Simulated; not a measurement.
# Mo2Mn2O8, PBE +U: a self-consistent calculation at fixed positions

Program: an electronic-structure code (development build), plane waves with its own PAW datasets. The cell is a known structure type with other elements put in, at an estimated volume. It was generated, and needn't be a real material.

## Input

Lengths are in Å, energies in eV and positions fractional. Keys for the starting density, mixing and convergence are left out.

```yaml
crystal:
  lattice:
    - [4.61190885, 0.0, 0.0]
    - [0.0, 5.62359238, 0.0]
    - [-0.05201228, 0.0, 4.84534073]
  atoms:
    - { symbol: Mo, position: [0.0, 0.18258, 0.25] }
    - { symbol: Mo, position: [0.0, 0.81742, 0.75] }
    - { symbol: Mn, position: [0.5, 0.684, 0.25] }
    - { symbol: Mn, position: [0.5, 0.316, 0.75] }
    - { symbol: O, position: [0.2169, 0.1051, 0.9363] }
    - { symbol: O, position: [0.7831, 0.1051, 0.5637] }
    - { symbol: O, position: [0.7831, 0.8949, 0.0637] }
    - { symbol: O, position: [0.2169, 0.8949, 0.4363] }
    - { symbol: O, position: [0.2565, 0.3777, 0.3996] }
    - { symbol: O, position: [0.7435, 0.3777, 0.1004] }
    - { symbol: O, position: [0.7435, 0.6223, 0.6004] }
    - { symbol: O, position: [0.2565, 0.6223, 0.8996] }
kpoints:
  mp_grid: { grid: [4, 3, 4], shift: [0.0, 0.5, 0.5] }
magnetization:
  spin_polarized: true
scf:
  occupations: { method: fermi_dirac, width: 0.0547 }
hamiltonian:
  pseudopotentials: { kind: paw }
  xc: pbe
  hubbard:
    projectors: all-electron-ortho-atomic
    sites:
      - { species: Mn, l: d, u_eff: 4.14 }
      - { species: Mo, l: d, u_eff: 0.89 }
basis:
  ecutwfc: 420
```

## Result

- Free energy: -22246.6041 eV per cell, -1853.8837 eV per atom (its zero depends on the PAW datasets)
- Energy extrapolated to zero smearing: -22246.6041 eV per cell
- Valence electrons: 106
- k-points at the start of the run: 24 (the crystal's symmetry wasn't imposed)
- Spin: collinear
- Total spin moment of the cell: about 0.0 μB

Electrons near each atom are the smooth valence density's integral over a sphere (radii in Å: Mo 1.40, Mn 1.40, O 0.95). The spheres may overlap, only waves up to 11 Å⁻¹ are summed, and the values aren't ionic charges. The spin moments are the program's own, from other spheres that don't overlap.

| Atom | Electrons | Spin moment, μB |
|---|---|---|
| Mo 1 | 14.20 | 0.04 |
| Mo 2 | 14.20 | -0.04 |
| Mn 3 | 14.57 | -3.94 |
| Mn 4 | 14.57 | 3.94 |
| O 5 | 5.83 | 0.00 |
| O 6 | 5.83 | 0.00 |
| O 7 | 5.83 | 0.00 |
| O 8 | 5.83 | 0.00 |
| O 9 | 5.82 | 0.00 |
| O 10 | 5.82 | 0.00 |
| O 11 | 5.82 | 0.00 |
| O 12 | 5.82 | 0.00 |

Long-wave Fourier components of the smooth valence density, as its integral over the cell times exp(-iG·r), in electrons:

| h k l | d, Å | Re | Im |
|---|---|---|---|
| 0 1 0 | 5.624 | 0.33 | 0.00 |
| 1 0 0 | 4.612 | -0.66 | 0.00 |
| 0 1 1 | 3.671 | 1.21 | 0.00 |
| 0 1 -1 | 3.671 | -1.21 | 0.00 |
| 1 1 0 | 3.566 | 19.9 | 0.00 |
| 1 -1 0 | 3.566 | 19.9 | 0.00 |
| 1 1 -1 | 2.883 | 30.5 | 0.00 |
| 1 -1 -1 | 2.883 | -30.5 | 0.00 |
| 1 1 1 | 2.861 | -30.1 | 0.00 |
| 1 -1 1 | 2.861 | 30.1 | 0.00 |
| 0 2 0 | 2.812 | -18.0 | 0.00 |
| 0 2 1 | 2.432 | -7.36 | 0.00 |
| 0 2 -1 | 2.432 | 7.36 | 0.00 |
| 0 0 2 | 2.423 | -14.4 | 0.00 |

This state isn't known to be the ground state.
